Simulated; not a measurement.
# S8Cu4Cd2Ge2, PBE: a self-consistent calculation at fixed positions

Program: an electronic-structure code (development build), plane waves with its own PAW datasets. The cell is disordered. It was generated, and needn't be a real material.

## Input

Lengths are in Å, energies in eV and positions fractional. Keys for the starting density, mixing and convergence are left out.

```yaml
crystal:
  lattice:
    - [7.262139, 0.42415, -1.051281]
    - [-0.737086, 6.086159, -1.866812]
    - [1.008524, 1.047139, 6.93047]
  atoms:
    - { symbol: S, position: [0.604861, 0.154935, 0.483835] }
    - { symbol: S, position: [0.851245, 0.896945, 0.139177] }
    - { symbol: S, position: [0.866629, 0.202598, 0.834453] }
    - { symbol: S, position: [0.432211, 0.111041, 0.129518] }
    - { symbol: S, position: [0.651668, 0.89042, 0.712866] }
    - { symbol: S, position: [0.334526, 0.710552, 0.624509] }
    - { symbol: Cu, position: [0.24047, 0.75093, 0.986274] }
    - { symbol: Cu, position: [0.74241, 0.349471, 0.198794] }
    - { symbol: Cu, position: [0.124737, 0.346908, 0.104257] }
    - { symbol: Cu, position: [0.976156, 0.154628, 0.459005] }
    - { symbol: S, position: [0.310125, 0.34035, 0.433382] }
    - { symbol: S, position: [0.734617, 0.580768, 0.90724] }
    - { symbol: Cd, position: [0.417711, 0.336602, 0.81438] }
    - { symbol: Cd, position: [0.524852, 0.745033, 0.289168] }
    - { symbol: Ge, position: [0.859199, 0.57286, 0.55953] }
    - { symbol: Ge, position: [0.108829, 0.746538, 0.348413] }
kpoints:
  mp_grid: { grid: [3, 3, 3], shift: [0.5, 0.0, 0.0] }
magnetization:
  spin_polarized: false
scf:
  occupations: { method: fermi_dirac }
  lower_state_search: "off"
hamiltonian:
  pseudopotentials: { kind: paw }
  xc: pbe
basis:
  ecutwfc: 420
```

## Result

- Free energy: -58809.1210 eV per cell, -3675.5701 eV per atom (its zero depends on the PAW datasets)
- Energy extrapolated to zero smearing: -58809.0031 eV per cell
- Valence electrons: 192
- k-points at the start of the run: 14
- Spin: not polarised

Electrons near each atom are the smooth valence density's integral over a sphere (radii in Å: S 1.32, Cu 1.40, Cd 1.40, Ge 1.40). The spheres may overlap, only waves up to 11 Å⁻¹ are summed, and the values aren't ionic charges.

| Atom | Electrons |
|---|---|
| S 1 | 5.15 |
| S 2 | 5.08 |
| S 3 | 5.03 |
| S 4 | 5.10 |
| S 5 | 5.08 |
| S 6 | 5.16 |
| Cu 7 | 18.07 |
| Cu 8 | 18.12 |
| Cu 9 | 18.06 |
| Cu 10 | 18.12 |
| S 11 | 5.09 |
| S 12 | 5.13 |
| Cd 13 | 18.56 |
| Cd 14 | 18.59 |
| Ge 15 | 12.54 |
| Ge 16 | 12.63 |

Long-wave Fourier components of the smooth valence density, as the integral over the cell of the density times exp(-iG·r), in electrons:

| h k l | d, Å | Re | Im |
|---|---|---|---|
| 1 0 0 | 7.349 | 4.39 | -5.24 |
| 0 0 1 | 6.989 | 2.98 | -32.1 |
| 0 1 0 | 6.324 | -24.2 | -7.93 |
| 0 1 -1 | 5.117 | -17.5 | -2.51 |
| 1 0 1 | 5.081 | -7.15 | -35.2 |
| 1 0 -1 | 5.048 | -18.5 | -9.75 |
| 1 -1 0 | 4.832 | -12.5 | 12.5 |
| 1 1 0 | 4.756 | 16.6 | -11.7 |
| 0 1 1 | 4.354 | -6.01 | -4.36 |
| 1 -1 1 | 4.234 | 5.69 | 14.6 |
| 1 1 -1 | 4.165 | 26.9 | 16.7 |
| 1 -1 -1 | 3.757 | -24.4 | -18.8 |
| 1 1 1 | 3.735 | -24.1 | 3.20 |
| 2 0 0 | 3.674 | -0.89 | 1.24 |

This state isn't known to be the ground state.
